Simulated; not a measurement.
# RbO2Cu, a composed functional: a self-consistent calculation at fixed positions

Program: an electronic-structure code (development build), plane waves with its own PAW datasets. The cell is a known structure type with other elements put in, at an estimated volume. It was generated, and needn't be a real material.

## Input

Lengths are in Å, energies in eV and positions fractional. Keys for the starting density, mixing and convergence are left out.

```yaml
crystal:
  lattice:
    - [1.885639, 3.266017, 0.0]
    - [-1.885639, 3.266017, 0.0]
    - [-1.885639, 1.088668, 7.111303]
  atoms:
    - { symbol: Rb, position: [0.5, 0.0, 0.5] }
    - { symbol: O, position: [0.104, 0.792, 0.312] }
    - { symbol: O, position: [0.896, 0.208, 0.688] }
    - { symbol: Cu, position: [0.0, 0.0, 0.0] }
kpoints:
  mp_grid: { grid: [3, 4, 2], shift: [0, 0, 0] }
magnetization:
  spin_polarized: false
scf:
  occupations: { method: fermi_dirac }
hamiltonian:
  pseudopotentials: { kind: paw }
  xc:
    exchange: pbe
    correlation: pbe
    exx: { coeff: 0.196, omega: 0.2 }
basis:
  ecutwfc: 420
```

## Result

The hybrid ran on the mesh above. Its free energy and density were then corrected to a 6×6×3 mesh, by adding the change that a PBE run showed between the two meshes.

- Free energy: -11020.2446 eV per cell, -2755.0611 eV per atom (its zero depends on the PAW datasets)
- Valence electrons: 40
- k-points at the start of the run: 14
- Spin: not polarised

Electrons near each atom are the smooth valence density's integral over a sphere (radii in Å: Rb 1.40, O 0.95, Cu 1.40). The spheres may overlap, only waves up to 11 Å⁻¹ are summed, and the values aren't ionic charges.

| Atom | Electrons |
|---|---|
| Rb 1 | 7.56 |
| O 2 | 5.36 |
| O 3 | 5.36 |
| Cu 4 | 17.94 |

Long-wave Fourier components of the smooth valence density, as the integral over the cell of the density times exp(-iG·r), in electrons:

| h k l | d, Å | Re | Im |
|---|---|---|---|
| 0 0 1 | 7.111 | 5.80 | 0.00 |
| 0 0 2 | 3.556 | 13.5 | 0.00 |
| 1 0 0 | 3.228 | 17.8 | 0.00 |
| 1 1 0 | 3.228 | 17.8 | 0.00 |
| 0 1 1 | 3.228 | 17.8 | 0.00 |
| 0 1 0 | 3.123 | 21.6 | 0.00 |
| 1 0 -1 | 3.123 | 21.6 | 0.00 |
| 1 1 1 | 3.123 | 21.6 | 0.00 |
| 1 0 1 | 2.785 | 10.6 | 0.00 |
| 0 1 2 | 2.785 | 10.6 | 0.00 |
| 1 1 -1 | 2.785 | 10.6 | 0.00 |
| 0 1 -1 | 2.594 | 2.42 | 0.00 |
| 1 0 -2 | 2.594 | 2.39 | 0.00 |
| 1 1 2 | 2.594 | 2.40 | 0.00 |

This state isn't known to be the ground state.
